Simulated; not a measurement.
# Ba2I2F2, r2SCAN: a self-consistent calculation at fixed positions

Program: an electronic-structure code (development build), plane waves with its own PAW datasets. The cell is disordered. It was generated, and needn't be a real material.

## Input

Lengths are in Å, energies in eV and positions fractional. Keys for the starting density, mixing and convergence are left out.

```yaml
crystal:
  lattice:
    - [5.758532, -0.235871, -0.488553]
    - [-1.047468, 5.503988, -0.054237]
    - [-0.298694, -0.507595, 5.719103]
  atoms:
    - { symbol: Ba, position: [0.256896, 0.319485, 0.566005] }
    - { symbol: Ba, position: [0.198767, 0.80358, 0.059268] }
    - { symbol: I, position: [0.812564, 0.227163, 0.991724] }
    - { symbol: I, position: [0.823531, 0.653569, 0.524785] }
    - { symbol: F, position: [0.761393, 0.046734, 0.393673] }
    - { symbol: F, position: [0.511394, 0.460548, 0.048713] }
kpoints:
  mp_grid: { grid: [3, 4, 3], shift: [0.0, 0.5, 0.0] }
magnetization:
  spin_polarized: false
scf:
  occupations: { method: fermi_dirac, width: 0.0265 }
  lower_state_search: "off"
hamiltonian:
  pseudopotentials: { kind: paw }
  xc: r2scan
basis:
  ecutwfc: 500
```

## Result

- Free energy: -28610.3362 eV per cell, -4768.3894 eV per atom (its zero depends on the PAW datasets)
- Energy extrapolated to zero smearing: -28610.3362 eV per cell
- Valence electrons: 68
- k-points at the start of the run: 18
- Spin: not polarised

Electrons near each atom are the smooth valence density's integral over a sphere (radii in Å: Ba 1.40, I 1.40, F 0.96). The spheres may overlap, only waves up to 11 Å⁻¹ are summed, and the values aren't ionic charges.

| Atom | Electrons |
|---|---|
| Ba 1 | 7.30 |
| Ba 2 | 7.30 |
| I 3 | 15.14 |
| I 4 | 15.14 |
| F 5 | 6.70 |
| F 6 | 6.68 |

Long-wave Fourier components of the smooth valence density, as the integral over the cell of the density times exp(-iG·r), in electrons:

| h k l | d, Å | Re | Im |
|---|---|---|---|
| 0 0 1 | 5.657 | 1.48 | -2.82 |
| 1 0 0 | 5.566 | 7.89 | 20.4 |
| 0 1 0 | 5.419 | -6.84 | -5.82 |
| 1 -1 0 | 4.453 | 0.45 | -1.71 |
| 1 0 -1 | 4.319 | -7.22 | -6.16 |
| 0 1 -1 | 4.173 | 0.89 | -9.32 |
| 0 1 1 | 3.697 | 2.33 | -17.6 |
| 1 0 1 | 3.690 | -3.38 | -1.79 |
| 1 -1 -1 | 3.544 | -18.5 | 3.17 |
| 1 1 0 | 3.487 | 8.20 | 4.17 |
| 1 -1 1 | 3.456 | -12.6 | 7.77 |
| 1 1 -1 | 3.233 | 28.2 | 0.70 |
| 0 0 2 | 2.829 | 28.7 | -4.20 |
| 2 0 0 | 2.783 | -17.3 | 12.7 |

This state isn't known to be the ground state.
